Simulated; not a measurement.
# Mn2Sb2S3Br2Se, PBE +U: a self-consistent calculation at fixed positions

Program: an electronic-structure code (development build), plane waves with its own PAW datasets. The cell is a crystal's, with a point defect. It was generated, and needn't be a real material.

## Input

Lengths are in Å, energies in eV and positions fractional. Keys for the starting density, mixing and convergence are left out.

```yaml
crystal:
  lattice:
    - [-0.005226, 3.896406, 0.025123]
    - [6.359366, -1.956799, -0.070637]
    - [0.25573, -0.062749, -9.56239]
  atoms:
    - { symbol: Mn, position: [0.032688, 0.985197, 0.49318] }
    - { symbol: Sb, position: [0.303751, 0.595783, 0.825122] }
    - { symbol: Sb, position: [0.703272, 0.394893, 0.186077] }
    - { symbol: S, position: [0.951494, 0.861117, 0.777699] }
    - { symbol: S, position: [0.085898, 0.137997, 0.247096] }
    - { symbol: Br, position: [0.341035, 0.732788, 0.431304] }
    - { symbol: Br, position: [0.629158, 0.243965, 0.553271] }
    - { symbol: Se, position: [0.368344, 0.731043, 0.060694] }
    - { symbol: S, position: [0.619171, 0.323668, 0.940785] }
    - { symbol: Mn, position: [0.046491, 0.026608, 0.996472] }
kpoints:
  mp_grid: { grid: [5, 3, 2], shift: [0.0, 0.0, 0.5] }
magnetization:
  spin_polarized: false
scf:
  occupations: { method: fermi_dirac }
  lower_state_search: "off"
hamiltonian:
  pseudopotentials: { kind: paw }
  xc: pbe
  hubbard:
    projectors: all-electron-ortho-atomic
    sites: [{ species: Mn, l: d, u_eff: 2.06 }]
total_charge: -1
basis:
  ecutwfc: 420
```

## Result

- Free energy: -34497.1225 eV per cell, -3449.7122 eV per atom (its zero depends on the PAW datasets)
- Energy extrapolated to zero smearing: -34497.0024 eV per cell
- Valence electrons: 109
- k-points at the start of the run: 15
- Spin: not polarised

Electrons near each atom are the smooth valence density's integral over a sphere (radii in Å: Mn 1.40, Sb 1.40, S 1.32, Br 1.40, Se 1.40). The spheres may overlap, only waves up to 11 Å⁻¹ are summed, and the values aren't ionic charges.

| Atom | Electrons |
|---|---|
| Mn 1 | 14.24 |
| Sb 2 | 13.12 |
| Sb 3 | 13.05 |
| S 4 | 5.37 |
| S 5 | 5.36 |
| Br 6 | 6.14 |
| Br 7 | 6.11 |
| Se 8 | 15.15 |
| S 9 | 5.42 |
| Mn 10 | 14.27 |

Eigenvalues of the Hubbard occupation matrices (for one spin):

- Mn 1 3d: 0.16 0.17 0.76 0.93 0.94
- Mn 10 3d: 0.13 0.19 0.86 0.90 0.93

Long-wave Fourier components of the smooth valence density, as its integral over the cell times exp(-iG·r), in electrons:

| h k l | d, Å | Re | Im |
|---|---|---|---|
| 0 0 1 | 9.559 | 20.3 | -5.03 |
| 0 1 0 | 6.353 | 8.29 | 8.33 |
| 0 1 1 | 5.381 | -20.3 | 6.39 |
| 0 1 -1 | 5.206 | -1.67 | 6.84 |
| 0 0 2 | 4.779 | 22.2 | -1.66 |
| 0 1 2 | 3.887 | 21.8 | 6.97 |
| 0 1 -2 | 3.755 | 32.1 | 5.49 |
| 1 -1 0 | 3.727 | 7.63 | 0.46 |
| 1 0 0 | 3.723 | 6.84 | -13.5 |
| 1 -1 -1 | 3.500 | 3.69 | 4.78 |
| 1 0 -1 | 3.471 | -15.8 | -8.97 |
| 1 0 1 | 3.467 | 0.38 | -5.27 |
| 1 -1 1 | 3.446 | -12.4 | 11.1 |
| 0 0 3 | 3.186 | -15.8 | -6.53 |

This state isn't known to be the ground state.
